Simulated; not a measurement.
# S8PdPtCr4, a composed functional: a self-consistent calculation at fixed positions

Program: an electronic-structure code (development build), plane waves with its own PAW datasets. The cell is a known structure type with other elements put in, then strained and with its atoms displaced. It was generated, and needn't be a real material.

## Input

Lengths are in Å, energies in eV and positions fractional. Keys for the starting density, mixing and convergence are left out.

```yaml
crystal:
  lattice:
    - [-0.00381, 5.134335, 5.133898]
    - [5.133219, -0.003046, 5.133134]
    - [5.133207, 5.13356, -0.003034]
  atoms:
    - { symbol: S, position: [0.619013, 0.613978, 0.610315] }
    - { symbol: S, position: [0.157646, 0.61089, 0.617665] }
    - { symbol: S, position: [0.617783, 0.611292, 0.155677] }
    - { symbol: S, position: [0.611381, 0.154536, 0.615973] }
    - { symbol: S, position: [0.127287, 0.136523, 0.129455] }
    - { symbol: S, position: [0.604014, 0.130536, 0.133456] }
    - { symbol: S, position: [0.135911, 0.13149, 0.598273] }
    - { symbol: S, position: [0.127594, 0.602982, 0.142534] }
    - { symbol: Pd, position: [0.75737, 0.740782, 0.75093] }
    - { symbol: Pt, position: [0.994402, 0.99668, 0.004106] }
    - { symbol: Cr, position: [0.377428, 0.366666, 0.375299] }
    - { symbol: Cr, position: [0.878971, 0.377559, 0.36994] }
    - { symbol: Cr, position: [0.373304, 0.38352, 0.870948] }
    - { symbol: Cr, position: [0.380456, 0.866742, 0.385275] }
kpoints:
  mp_grid: { grid: [3, 3, 3], shift: [0.5, 0.5, 0.5] }
magnetization:
  spin_polarized: false
scf:
  occupations: { method: fermi_dirac, width: 0.0119 }
  lower_state_search: "off"
hamiltonian:
  pseudopotentials: { kind: paw }
  xc: { exchange: { b88: 0.24, rpbe: 0.76 }, correlation: vwn5 }
basis:
  ecutwfc: 420
```

## Result

- Free energy: -40687.1008 eV per cell, -2906.2215 eV per atom (its zero depends on the PAW datasets)
- Energy extrapolated to zero smearing: -40687.0933 eV per cell
- Valence electrons: 140
- k-points at the start of the run: 14
- Spin: not polarised

Electrons near each atom are the smooth valence density's integral over a sphere (radii in Å: S 1.32, Pd 1.40, Pt 1.40, Cr 1.40). The spheres may overlap, only waves up to 11 Å⁻¹ are summed, and the values aren't ionic charges.

| Atom | Electrons |
|---|---|
| S 1 | 5.43 |
| S 2 | 5.42 |
| S 3 | 5.39 |
| S 4 | 5.36 |
| S 5 | 5.39 |
| S 6 | 5.45 |
| S 7 | 5.42 |
| S 8 | 5.45 |
| Pd 9 | 17.30 |
| Pt 10 | 17.07 |
| Cr 11 | 13.22 |
| Cr 12 | 13.22 |
| Cr 13 | 13.18 |
| Cr 14 | 13.20 |

Long-wave Fourier components of the smooth valence density, as its integral over the cell times exp(-iG·r), in electrons:

| h k l | d, Å | Re | Im |
|---|---|---|---|
| 1 0 0 | 5.932 | -3.38 | -2.93 |
| 0 1 0 | 5.931 | -5.85 | -3.09 |
| 0 0 1 | 5.931 | -4.88 | -3.95 |
| 1 1 1 | 5.926 | -2.96 | 4.97 |
| 1 0 1 | 5.136 | 2.58 | 0.87 |
| 0 1 1 | 5.135 | -0.79 | -0.84 |
| 1 1 0 | 5.135 | -0.44 | 0.65 |
| 1 -1 0 | 3.633 | 26.0 | -0.35 |
| 1 0 -1 | 3.632 | 26.0 | 1.67 |
| 0 1 -1 | 3.632 | 26.2 | 0.83 |
| 2 1 1 | 3.630 | 25.9 | -0.47 |
| 1 1 2 | 3.630 | 26.0 | -2.13 |
| 1 2 1 | 3.630 | 26.0 | -0.25 |
| 1 -1 -1 | 3.098 | 23.1 | -24.2 |

This state isn't known to be the ground state.
